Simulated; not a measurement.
# Ru2Ag, r2SCAN: a self-consistent calculation at fixed positions

Program: an electronic-structure code (development build), plane waves with its own PAW datasets. The cell is a known structure type with other elements put in, at an estimated volume. It was generated, and needn't be a real material.

## Input

Lengths are in Å, energies in eV and positions fractional. Keys for the starting density, mixing and convergence are left out.

```yaml
crystal:
  lattice:
    - [2.81687655, 0.0, 0.0]
    - [0.0, 2.81687655, 0.0]
    - [0.0, 0.0, 5.81192398]
  atoms:
    - { symbol: Ru, position: [0.5, 0.5, 0.295] }
    - { symbol: Ru, position: [0.5, 0.5, 0.705] }
    - { symbol: Ag, position: [0.0, 0.0, 0.0] }
kpoints:
  mp_grid: { grid: [6, 6, 3], shift: [0.0, 0.0, 0.5] }
magnetization:
  spin_polarized: false
scf:
  occupations: { method: gaussian, width: 0.0115 }
  lower_state_search: "off"
hamiltonian:
  pseudopotentials: { kind: paw }
  xc: r2scan
basis:
  ecutwfc: 500
```

## Result

- Free energy: -19382.0089 eV per cell, -6460.6696 eV per atom (its zero depends on the PAW datasets)
- Energy extrapolated to zero smearing: -19382.0088 eV per cell
- Valence electrons: 51
- k-points at the start of the run: 20
- Spin: not polarised

Electrons near each atom are the smooth valence density's integral over a sphere (radii in Å: Ru 1.40, Ag 1.40). The spheres may overlap, only waves up to 11 Å⁻¹ are summed, and the values aren't ionic charges.

| Atom | Electrons |
|---|---|
| Ru 1 | 15.21 |
| Ru 2 | 15.21 |
| Ag 3 | 18.67 |

Long-wave Fourier components of the smooth valence density, as its integral over the cell times exp(-iG·r), in electrons:

| h k l | d, Å | Re | Im |
|---|---|---|---|
| 0 0 1 | 5.812 | 9.10 | 0.00 |
| 0 0 2 | 2.906 | -3.49 | 0.00 |
| 0 1 0 | 2.817 | -6.06 | 0.00 |
| 1 0 0 | 2.817 | -6.06 | 0.00 |
| 0 1 1 | 2.535 | 15.4 | 0.00 |
| 0 1 -1 | 2.535 | 15.4 | 0.00 |
| 1 0 1 | 2.535 | 15.4 | 0.00 |
| 1 0 -1 | 2.535 | 15.4 | 0.00 |
| 0 1 2 | 2.023 | 18.4 | 0.00 |
| 0 1 -2 | 2.023 | 18.4 | 0.00 |
| 1 0 2 | 2.023 | 18.4 | 0.00 |
| 1 0 -2 | 2.023 | 18.4 | 0.00 |
| 1 1 0 | 1.992 | 19.7 | 0.00 |
| 1 -1 0 | 1.992 | 19.7 | 0.00 |

This state isn't known to be the ground state.
